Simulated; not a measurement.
# LaS2Cs, a composed functional: a self-consistent calculation at fixed positions

Program: an electronic-structure code (development build), plane waves with its own PAW datasets. The cell is a known structure type with other elements put in, then strained and with its atoms displaced. It was generated, and needn't be a real material.

## Input

Lengths are in Å, energies in eV and positions fractional. Keys for the starting density, mixing and convergence are left out.

```yaml
crystal:
  lattice:
    - [1.875996, 3.53576, -0.084993]
    - [-2.087763, 3.658024, 0.018031]
    - [-0.124883, -2.471281, 7.733422]
  atoms:
    - { symbol: La, position: [0.567617, 0.49697, 0.518504] }
    - { symbol: S, position: [0.228857, 0.227209, 0.683943] }
    - { symbol: S, position: [0.715302, 0.794809, 0.336271] }
    - { symbol: Cs, position: [0.088082, 0.854907, 0.00114] }
kpoints:
  mp_grid: { grid: [5, 5, 3], shift: [0.5, 0.5, 0.5] }
magnetization:
  spin_polarized: false
scf:
  occupations: { method: fermi_dirac }
  lower_state_search: "off"
hamiltonian:
  pseudopotentials: { kind: paw }
  xc: { exchange: slater, correlation: pbe }
basis:
  ecutwfc: 420
```

## Result

- Free energy: -13164.9286 eV per cell, -3291.2321 eV per atom (its zero depends on the PAW datasets)
- Energy extrapolated to zero smearing: -13164.9286 eV per cell
- Valence electrons: 32
- k-points at the start of the run: 38
- Spin: not polarised

Electrons near each atom are the smooth valence density's integral over a sphere (radii in Å: La 1.40, S 1.32, Cs 1.40). The spheres may overlap, only waves up to 11 Å⁻¹ are summed, and the values aren't ionic charges.

| Atom | Electrons |
|---|---|
| La 1 | 8.54 |
| S 2 | 5.53 |
| S 3 | 5.40 |
| Cs 4 | 6.69 |

Long-wave Fourier components of the smooth valence density, as its integral over the cell times exp(-iG·r), in electrons:

| h k l | d, Å | Re | Im |
|---|---|---|---|
| 0 0 1 | 7.702 | -6.76 | 1.31 |
| 0 0 2 | 3.851 | 5.68 | -0.84 |
| 1 1 -1 | 3.560 | 0.86 | 3.32 |
| 0 1 0 | 3.535 | -1.27 | 2.94 |
| 1 1 0 | 3.409 | 1.68 | -1.33 |
| 0 1 -1 | 3.365 | 0.89 | 3.61 |
| 1 0 0 | 3.317 | -1.42 | 0.04 |
| 1 0 -1 | 3.291 | 2.30 | -4.58 |
| 0 1 1 | 3.079 | 10.4 | 1.49 |
| 1 1 -2 | 3.079 | 10.9 | 1.33 |
| 1 0 1 | 2.849 | 9.68 | -2.75 |
| 1 1 1 | 2.807 | 2.10 | 2.83 |
| 1 0 -2 | 2.801 | 2.34 | 0.59 |
| 0 1 -2 | 2.770 | 1.19 | 1.30 |

This state isn't known to be the ground state.
